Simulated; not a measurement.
# CeB6, r2SCAN +U: a self-consistent calculation at fixed positions

Program: an electronic-structure code (development build), plane waves with its own PAW datasets. The cell matches entry 2104216 of the Crystallography Open Database, at 0.963 times its volume per atom.

## Input

Lengths are in Å, energies in eV and positions fractional. Keys for the starting density, mixing and convergence are left out.

```yaml
crystal:
  lattice:
    - [4.09686911, 0.0, 0.0]
    - [0.0, 4.09686911, 0.0]
    - [0.0, 0.0, 4.09686911]
  atoms:
    - { symbol: Ce, position: [0.5, 0.5, 0.5] }
    - { symbol: B, position: [0.0, 0.0, 0.3019] }
    - { symbol: B, position: [0.0, 0.0, 0.6981] }
    - { symbol: B, position: [0.3019, 0.0, 0.0] }
    - { symbol: B, position: [0.6981, 0.0, 0.0] }
    - { symbol: B, position: [0.0, 0.3019, 0.0] }
    - { symbol: B, position: [0.0, 0.6981, 0.0] }
kpoints:
  mp_grid: { grid: [5, 5, 5], shift: [0.5, 0.5, 0.5] }
magnetization:
  spin_polarized: true
scf:
  occupations: { method: fermi_dirac }
hamiltonian:
  pseudopotentials: { kind: paw }
  xc: r2scan
  hubbard: { projectors: atomic, sites: [{ species: Ce, l: f, u_eff: 2.47 }] }
basis:
  ecutwfc: 500
```

## Result

- Free energy: -7532.6074 eV per cell, -1076.0868 eV per atom (its zero depends on the PAW datasets)
- Energy extrapolated to zero smearing: -7532.5873 eV per cell
- Valence electrons: 30
- k-points at the start of the run: 63 (the crystal's symmetry wasn't imposed)
- Spin: collinear
- Total spin moment of the cell: about 1.1 μB

Electrons near each atom are the smooth valence density's integral over a sphere (radii in Å: Ce 1.40, B 1.15). The spheres may overlap, only waves up to 11 Å⁻¹ are summed, and the values aren't ionic charges. The spin moments are the program's own, from other spheres that don't overlap.

| Atom | Electrons | Spin moment, μB |
|---|---|---|
| Ce 1 | 9.29 | 1.02 |
| B 2 | 3.69 | 0.00 |
| B 3 | 3.69 | 0.00 |
| B 4 | 3.69 | 0.00 |
| B 5 | 3.69 | 0.00 |
| B 6 | 3.69 | 0.00 |
| B 7 | 3.69 | 0.00 |

Eigenvalues of the Hubbard occupation matrices (spin up; spin down):

- Ce 1 4f: 0.02 0.02 0.03 0.04 0.04 0.04 0.99; 0.01 0.02 0.02 0.02 0.02 0.02 0.03

Long-wave Fourier components of the smooth valence density, as its integral over the cell times exp(-iG·r), in electrons:

| h k l | d, Å | Re | Im |
|---|---|---|---|
| 0 0 1 | 4.097 | -0.06 | 0.00 |
| 0 1 0 | 4.097 | -0.06 | 0.00 |
| 1 0 0 | 4.097 | -0.06 | 0.00 |
| 0 1 1 | 2.897 | 5.22 | 0.00 |
| 0 1 -1 | 2.897 | 5.22 | 0.00 |
| 1 0 1 | 2.897 | 5.22 | 0.00 |
| 1 0 -1 | 2.897 | 5.22 | 0.00 |
| 1 1 0 | 2.897 | 5.22 | 0.00 |
| 1 -1 0 | 2.897 | 5.22 | 0.00 |
| 1 1 1 | 2.365 | -4.61 | 0.00 |
| 1 1 -1 | 2.365 | -4.61 | 0.00 |
| 1 -1 1 | 2.365 | -4.61 | 0.00 |
| 1 -1 -1 | 2.365 | -4.63 | 0.00 |
| 0 0 2 | 2.048 | 3.20 | 0.00 |

This state isn't known to be the ground state. An open f shell has many self-consistent states, and a run often ends in a higher one.
